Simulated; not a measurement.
# Cd2, PBE: a self-consistent calculation at fixed positions

Program: an electronic-structure code (development build), plane waves with its own PAW datasets. The cell is a known structure type with other elements put in, at an estimated volume. It was generated, and needn't be a real material.

## Input

Lengths are in Å, energies in eV and positions fractional. Keys for the starting density, mixing and convergence are left out.

```yaml
crystal:
  lattice:
    - [1.844234, 3.194302, 0.0]
    - [-1.844234, 3.194302, 0.0]
    - [0.0, 0.0, 5.873931]
  atoms:
    - { symbol: Cd, position: [0.33333, 0.33334, 0.25] }
    - { symbol: Cd, position: [0.66666, 0.66667, 0.75] }
kpoints:
  mp_grid: { grid: [6, 6, 3], shift: [0.0, 0.0, 0.5] }
magnetization:
  spin_polarized: false
scf:
  occupations: { method: methfessel_paxton, width: 0.0326 }
  lower_state_search: "off"
hamiltonian:
  pseudopotentials: { kind: paw }
  xc: pbe
basis:
  ecutwfc: 420
```

## Result

- Free energy: -16508.3520 eV per cell, -8254.1760 eV per atom (its zero depends on the PAW datasets)
- Energy extrapolated to zero smearing: -16508.3522 eV per cell
- Valence electrons: 40
- k-points at the start of the run: 14
- Spin: not polarised

Electrons near each atom are the smooth valence density's integral over a sphere (radii in Å: Cd 1.40). The spheres may overlap, only waves up to 11 Å⁻¹ are summed, and the values aren't ionic charges.

| Atom | Electrons |
|---|---|
| Cd 1 | 18.56 |
| Cd 2 | 18.56 |

Long-wave Fourier components of the smooth valence density, as its integral over the cell times exp(-iG·r), in electrons:

| h k l | d, Å | Re | Im |
|---|---|---|---|
| 0 1 0 | 3.194 | -14.0 | 0.00 |
| 1 0 0 | 3.194 | -14.0 | 0.00 |
| 1 1 0 | 3.194 | -14.0 | 0.00 |
| 0 0 2 | 2.937 | -26.5 | 0.00 |
| 0 1 1 | 2.806 | -22.2 | 0.00 |
| 0 1 -1 | 2.806 | 22.2 | 0.00 |
| 1 0 1 | 2.806 | -22.2 | 0.00 |
| 1 0 -1 | 2.806 | 22.2 | 0.00 |
| 1 1 1 | 2.806 | 22.2 | 0.00 |
| 1 1 -1 | 2.806 | -22.2 | 0.00 |
| 0 1 2 | 2.162 | 10.2 | 0.00 |
| 0 1 -2 | 2.162 | 10.2 | 0.00 |
| 1 0 2 | 2.162 | 10.2 | 0.00 |
| 1 0 -2 | 2.162 | 10.2 | 0.00 |

This state isn't known to be the ground state.
